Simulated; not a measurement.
# O7Zn4Sr4, PBE: a self-consistent calculation at fixed positions

Program: an electronic-structure code (development build), plane waves with its own PAW datasets. The cell is a crystal's, with a point defect. It was generated, and needn't be a real material.

## Input

Lengths are in Å, energies in eV and positions fractional. Keys for the starting density, mixing and convergence are left out.

```yaml
crystal:
  lattice:
    - [3.337993, 0.025526, 0.012479]
    - [0.044499, 5.873539, 0.006014]
    - [0.042353, 0.011709, 11.327358]
  atoms:
    - { symbol: O, position: [0.267435, 0.250897, 0.46487] }
    - { symbol: O, position: [0.76315, 0.256905, 0.95922] }
    - { symbol: O, position: [0.73524, 0.761502, 0.543094] }
    - { symbol: O, position: [0.266911, 0.74549, 0.041135] }
    - { symbol: Zn, position: [0.237949, 0.803926, 0.622766] }
    - { symbol: Zn, position: [0.742822, 0.704263, 0.13076] }
    - { symbol: Zn, position: [0.737075, 0.198647, 0.370671] }
    - { symbol: Zn, position: [0.227315, 0.298226, 0.874691] }
    - { symbol: O, position: [0.24642, 0.059287, 0.75408] }
    - { symbol: O, position: [0.763594, 0.465112, 0.247313] }
    - { symbol: O, position: [0.252879, 0.536278, 0.74843] }
    - { symbol: Sr, position: [0.276078, 0.177651, 0.134033] }
    - { symbol: Sr, position: [0.749279, 0.326282, 0.630551] }
    - { symbol: Sr, position: [0.749984, 0.806501, 0.869472] }
    - { symbol: Sr, position: [0.272485, 0.673535, 0.370212] }
kpoints:
  mp_grid: { grid: [5, 3, 2], shift: [0.0, 0.0, 0.5] }
magnetization:
  spin_polarized: false
scf:
  occupations: { method: fermi_dirac }
  lower_state_search: "off"
hamiltonian:
  pseudopotentials: { kind: paw }
  xc: pbe
basis:
  ecutwfc: 420
```

## Result

- Free energy: -31435.3961 eV per cell, -2095.6931 eV per atom (its zero depends on the PAW datasets)
- Energy extrapolated to zero smearing: -31435.3929 eV per cell
- Valence electrons: 130
- k-points at the start of the run: 15
- Spin: not polarised

Electrons near each atom are the smooth valence density's integral over a sphere (radii in Å: O 0.95, Zn 1.40, Sr 1.40). The spheres may overlap, only waves up to 11 Å⁻¹ are summed, and the values aren't ionic charges.

| Atom | Electrons |
|---|---|
| O 1 | 5.64 |
| O 2 | 5.67 |
| O 3 | 5.67 |
| O 4 | 5.65 |
| Zn 5 | 11.80 |
| Zn 6 | 11.80 |
| Zn 7 | 11.56 |
| Zn 8 | 12.06 |
| O 9 | 5.66 |
| O 10 | 5.68 |
| O 11 | 5.68 |
| Sr 12 | 8.10 |
| Sr 13 | 8.16 |
| Sr 14 | 8.10 |
| Sr 15 | 8.14 |

Long-wave Fourier components of the smooth valence density, as the integral over the cell of the density times exp(-iG·r), in electrons:

| h k l | d, Å | Re | Im |
|---|---|---|---|
| 0 0 1 | 11.327 | -0.25 | 5.48 |
| 0 1 0 | 5.873 | -6.00 | -1.77 |
| 0 0 2 | 5.664 | -0.87 | -0.42 |
| 0 1 1 | 5.218 | -1.44 | 4.42 |
| 0 1 -1 | 5.210 | -0.69 | -4.70 |
| 0 1 2 | 4.081 | 29.4 | 1.45 |
| 0 1 -2 | 4.073 | -19.0 | 2.44 |
| 0 0 3 | 3.776 | -1.39 | -2.66 |
| 1 0 0 | 3.338 | -1.47 | -4.48 |
| 1 0 1 | 3.208 | 21.2 | 3.35 |
| 1 0 -1 | 3.195 | -18.4 | -2.79 |
| 0 1 3 | 3.179 | 0.80 | -4.97 |
| 0 1 -3 | 3.173 | -0.02 | 3.35 |
| 0 2 0 | 2.937 | -44.6 | -2.42 |

This state isn't known to be the ground state.
